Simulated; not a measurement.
# P2As7, a composed functional: a self-consistent calculation at fixed positions

Program: an electronic-structure code (development build), plane waves with its own PAW datasets. The cell is a crystal's, with a point defect. It was generated, and needn't be a real material.

## Input

Lengths are in Å, energies in eV and positions fractional. Keys for the starting density, mixing and convergence are left out.

```yaml
crystal:
  lattice:
    - [3.131181, 5.532928, -0.012053]
    - [-3.190291, 5.567055, -0.060187]
    - [0.060252, -3.735129, 5.260449]
  atoms:
    - { symbol: P, position: [0.987597, 0.944607, 0.000461] }
    - { symbol: As, position: [0.135541, 0.332337, 0.267663] }
    - { symbol: As, position: [0.740022, 0.193167, 0.278237] }
    - { symbol: As, position: [0.33721, 0.760787, 0.256792] }
    - { symbol: As, position: [0.852681, 0.646176, 0.753482] }
    - { symbol: As, position: [0.232125, 0.786042, 0.704679] }
    - { symbol: As, position: [0.631734, 0.225277, 0.778235] }
    - { symbol: P, position: [0.523128, 0.472289, 0.495389] }
    - { symbol: As, position: [0.709888, 0.713347, 0.159384] }
kpoints:
  mp_grid: { grid: [4, 4, 4], shift: [0.5, 0.0, 0.0] }
magnetization:
  spin_polarized: false
scf:
  occupations: { method: fermi_dirac }
  lower_state_search: "off"
hamiltonian:
  pseudopotentials: { kind: paw }
  xc:
    exchange: { pbe: { weight: 1.0, kappa: 0.524, mu: 0.1665 } }
    correlation: pbe
basis:
  ecutwfc: 420
```

## Result

- Free energy: -35262.2551 eV per cell, -3918.0283 eV per atom (its zero depends on the PAW datasets)
- Energy extrapolated to zero smearing: -35262.1680 eV per cell
- Valence electrons: 115
- k-points at the start of the run: 32
- Spin: not polarised

Electrons near each atom are the smooth valence density's integral over a sphere (radii in Å: P 1.39, As 1.40). The spheres may overlap, only waves up to 11 Å⁻¹ are summed, and the values aren't ionic charges.

| Atom | Electrons |
|---|---|
| P 1 | 5.46 |
| As 2 | 13.88 |
| As 3 | 14.42 |
| As 4 | 14.14 |
| As 5 | 14.35 |
| As 6 | 13.94 |
| As 7 | 13.82 |
| P 8 | 5.40 |
| As 9 | 13.83 |

Long-wave Fourier components of the smooth valence density, as its integral over the cell times exp(-iG·r), in electrons:

| h k l | d, Å | Re | Im |
|---|---|---|---|
| 1 1 -1 | 5.254 | 8.18 | -7.14 |
| 0 0 1 | 5.236 | 1.61 | -11.3 |
| 1 0 0 | 5.175 | -1.70 | 12.3 |
| 0 1 0 | 5.174 | -6.99 | 12.7 |
| 0 1 -1 | 4.557 | 12.8 | 5.03 |
| 1 1 0 | 4.504 | 11.8 | -0.73 |
| 1 0 -1 | 4.473 | 6.83 | 8.36 |
| 1 1 -2 | 3.225 | 4.22 | -6.11 |
| 1 2 -1 | 3.208 | -1.92 | -2.32 |
| 1 0 1 | 3.200 | -3.18 | 11.1 |
| 2 1 -1 | 3.178 | -16.0 | -3.27 |
| 0 1 1 | 3.170 | -5.73 | 4.62 |
| 1 -1 0 | 3.160 | -17.2 | -2.51 |
| 1 2 -2 | 2.759 | -34.1 | -0.82 |

This state isn't known to be the ground state.
